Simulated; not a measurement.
# Au3Ga3Mg3, PBE0: a self-consistent calculation at fixed positions

Program: an electronic-structure code (development build), plane waves with its own PAW datasets. The cell is strained, with displaced atoms. It was generated, and needn't be a real material.

## Input

Lengths are in Å, energies in eV and positions fractional. Keys for the starting density, mixing and convergence are left out.

```yaml
crystal:
  lattice:
    - [7.104182, -0.052644, 0.179874]
    - [-3.597683, 6.4331, -0.286881]
    - [0.082362, -0.104129, 3.53296]
  atoms:
    - { symbol: Au, position: [0.008316, 0.041562, 0.999984] }
    - { symbol: Au, position: [0.325364, 0.685826, 0.471947] }
    - { symbol: Au, position: [0.711089, 0.39417, 0.416189] }
    - { symbol: Ga, position: [0.235556, 0.946946, 0.44112] }
    - { symbol: Ga, position: [0.741575, 0.740995, 0.512632] }
    - { symbol: Ga, position: [0.052878, 0.271852, 0.496701] }
    - { symbol: Mg, position: [0.593963, 0.93508, 0.111211] }
    - { symbol: Mg, position: [0.399767, 0.398059, 0.021356] }
    - { symbol: Mg, position: [0.029033, 0.628812, 0.080263] }
kpoints:
  mp_grid: { grid: [2, 2, 3], shift: [0, 0, 0] }
magnetization:
  spin_polarized: false
scf:
  occupations: { method: fermi_dirac }
hamiltonian:
  pseudopotentials: { kind: paw }
  xc: pbe0
basis:
  ecutwfc: 420
```

## Result

The hybrid ran on the mesh above. Its free energy and density were then corrected to a 3×3×5 mesh, by adding the change that a PBE run showed between the two meshes.

- Free energy: -56571.4386 eV per cell, -6285.7154 eV per atom (its zero depends on the PAW datasets)
- Valence electrons: 126
- k-points at the start of the run: 8
- Spin: not polarised

Electrons near each atom are the smooth valence density's integral over a sphere (radii in Å: Au 1.40, Ga 1.40, Mg 1.40). The spheres may overlap, only waves up to 11 Å⁻¹ are summed, and the values aren't ionic charges.

| Atom | Electrons |
|---|---|
| Au 1 | 18.25 |
| Au 2 | 18.23 |
| Au 3 | 17.98 |
| Ga 4 | 12.25 |
| Ga 5 | 12.16 |
| Ga 6 | 12.37 |
| Mg 7 | 9.30 |
| Mg 8 | 9.01 |
| Mg 9 | 9.41 |

Long-wave Fourier components of the smooth valence density, as its integral over the cell times exp(-iG·r), in electrons:

| h k l | d, Å | Re | Im |
|---|---|---|---|
| 0 1 0 | 6.398 | 0.06 | 9.43 |
| 1 -1 0 | 6.240 | 6.84 | 3.31 |
| 1 0 0 | 6.174 | 10.7 | -5.20 |
| 1 -2 0 | 3.676 | 14.9 | 18.7 |
| 1 1 0 | 3.636 | 17.3 | -17.5 |
| 2 -1 0 | 3.549 | 20.9 | 7.31 |
| 0 0 1 | 3.525 | -20.2 | -21.7 |
| 0 2 0 | 3.199 | 0.73 | 9.18 |
| 0 1 -1 | 3.168 | 11.3 | -9.66 |
| 1 -1 1 | 3.167 | 8.86 | 13.0 |
| 2 -2 0 | 3.120 | -0.35 | 10.0 |
| 2 0 0 | 3.087 | -5.12 | -7.84 |
| 1 0 1 | 3.078 | 7.96 | 3.02 |
| 1 0 -1 | 3.044 | 5.46 | -3.20 |

This state isn't known to be the ground state.
